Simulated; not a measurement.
# LiCd, r2SCAN: a self-consistent calculation at fixed positions

Program: an electronic-structure code (development build), plane waves with its own PAW datasets. The cell is a known structure type with other elements put in, then strained and with its atoms displaced. It was generated, and needn't be a real material.

## Input

Lengths are in Å, energies in eV and positions fractional. Keys for the starting density, mixing and convergence are left out.

```yaml
crystal:
  lattice:
    - [3.237959, 0.005364, -0.030274]
    - [0.005364, 3.220924, 0.015852]
    - [-0.030274, 0.015852, 3.226699]
  atoms:
    - { symbol: Li, position: [0.463648, 0.486281, 0.478072] }
    - { symbol: Cd, position: [0.997263, 0.964662, 0.162234] }
kpoints:
  mp_grid: { grid: [6, 6, 6], shift: [0.5, 0.0, 0.5] }
magnetization:
  spin_polarized: false
scf:
  occupations: { method: fermi_dirac }
  lower_state_search: "off"
hamiltonian:
  pseudopotentials: { kind: paw }
  xc: r2scan
basis:
  ecutwfc: 500
```

## Result

- Free energy: -8473.3326 eV per cell, -4236.6663 eV per atom (its zero depends on the PAW datasets)
- Energy extrapolated to zero smearing: -8473.3236 eV per cell
- Valence electrons: 23
- k-points at the start of the run: 108
- Spin: not polarised

Electrons near each atom are the smooth valence density's integral over a sphere (radii in Å: Li 1.40, Cd 1.40). The spheres may overlap, only waves up to 11 Å⁻¹ are summed, and the values aren't ionic charges.

| Atom | Electrons |
|---|---|
| Li 1 | 3.05 |
| Cd 2 | 18.83 |

Long-wave Fourier components of the smooth valence density, as the integral over the cell of the density times exp(-iG·r), in electrons:

| h k l | d, Å | Re | Im |
|---|---|---|---|
| 1 0 0 | 3.237 | 12.2 | -0.21 |
| 0 0 1 | 3.226 | 5.44 | -12.3 |
| 0 1 0 | 3.221 | 11.8 | 2.94 |
| 1 0 -1 | 2.307 | 7.06 | 9.43 |
| 0 1 1 | 2.291 | 9.02 | -7.32 |
| 1 1 0 | 2.287 | 11.9 | 3.02 |
| 1 -1 0 | 2.279 | 12.0 | -1.95 |
| 0 1 -1 | 2.268 | 4.98 | 9.96 |
| 1 0 1 | 2.264 | 7.14 | -8.36 |
| 1 -1 -1 | 1.880 | 4.40 | 6.17 |
| 1 1 -1 | 1.871 | 1.18 | 7.79 |
| 1 1 1 | 1.861 | 4.67 | -6.52 |
| 1 -1 1 | 1.844 | 1.44 | -8.18 |
| 2 0 0 | 1.619 | 7.94 | 0.81 |

This state isn't known to be the ground state.
